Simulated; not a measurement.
# LiCs2F6Ga, PBEsol: a self-consistent calculation at fixed positions

Program: an electronic-structure code (development build), plane waves with its own PAW datasets. The cell is strained, with displaced atoms. It was generated, and needn't be a real material.

## Input

Lengths are in Å, energies in eV and positions fractional. Keys for the starting density, mixing and convergence are left out.

```yaml
crystal:
  lattice:
    - [3.135209, 5.469481, -0.033542]
    - [-3.037966, 5.413338, -0.04516]
    - [0.009456, -0.036982, 5.184569]
  atoms:
    - { symbol: Li, position: [0.006936, 0.966559, 0.518578] }
    - { symbol: Cs, position: [0.344105, 0.310794, 0.268036] }
    - { symbol: Cs, position: [0.675977, 0.669024, 0.734972] }
    - { symbol: F, position: [0.120077, 0.131174, 0.763323] }
    - { symbol: F, position: [0.749624, 0.11623, 0.71015] }
    - { symbol: F, position: [0.157014, 0.740734, 0.766579] }
    - { symbol: F, position: [0.330221, 0.82264, 0.24826] }
    - { symbol: F, position: [0.847609, 0.858489, 0.293399] }
    - { symbol: F, position: [0.827557, 0.225267, 0.263181] }
    - { symbol: Ga, position: [0.98115, 0.982362, 0.02078] }
kpoints:
  mp_grid: { grid: [4, 4, 4], shift: [0.0, 0.0, 0.0] }
magnetization:
  spin_polarized: false
scf:
  occupations: { method: fermi_dirac }
  lower_state_search: "off"
hamiltonian:
  pseudopotentials: { kind: paw }
  xc: pbesol
basis:
  ecutwfc: 420
```

## Result

- Free energy: -19930.1396 eV per cell, -1993.0140 eV per atom (its zero depends on the PAW datasets)
- Energy extrapolated to zero smearing: -19930.1396 eV per cell
- Valence electrons: 76
- k-points at the start of the run: 36
- Spin: not polarised

Electrons near each atom are the smooth valence density's integral over a sphere (radii in Å: Li 1.40, Cs 1.40, F 0.96, Ga 1.40). The spheres may overlap, only waves up to 11 Å⁻¹ are summed, and the values aren't ionic charges.

| Atom | Electrons |
|---|---|
| Li 1 | 5.07 |
| Cs 2 | 6.69 |
| Cs 3 | 6.69 |
| F 4 | 6.69 |
| F 5 | 6.71 |
| F 6 | 6.73 |
| F 7 | 6.64 |
| F 8 | 6.70 |
| F 9 | 6.74 |
| Ga 10 | 12.76 |

Long-wave Fourier components of the smooth valence density, as its integral over the cell times exp(-iG·r), in electrons:

| h k l | d, Å | Re | Im |
|---|---|---|---|
| 1 1 0 | 5.440 | 24.1 | 3.89 |
| 1 0 0 | 5.411 | 19.3 | 3.56 |
| 0 1 0 | 5.327 | 25.2 | 3.27 |
| 0 0 1 | 5.184 | 4.62 | -1.09 |
| 1 1 -1 | 3.780 | 3.33 | -1.03 |
| 1 0 -1 | 3.750 | 6.76 | -6.91 |
| 1 0 1 | 3.736 | 8.36 | 0.99 |
| 0 1 -1 | 3.735 | 7.31 | 1.93 |
| 1 1 1 | 3.726 | 11.5 | -0.86 |
| 0 1 1 | 3.696 | 4.98 | 0.64 |
| 2 1 0 | 3.152 | 7.37 | 5.83 |
| 1 2 0 | 3.103 | 13.9 | 2.82 |
| 1 -1 0 | 3.086 | 9.69 | 4.56 |
| 2 2 0 | 2.720 | 1.08 | 3.80 |

This state isn't known to be the ground state.
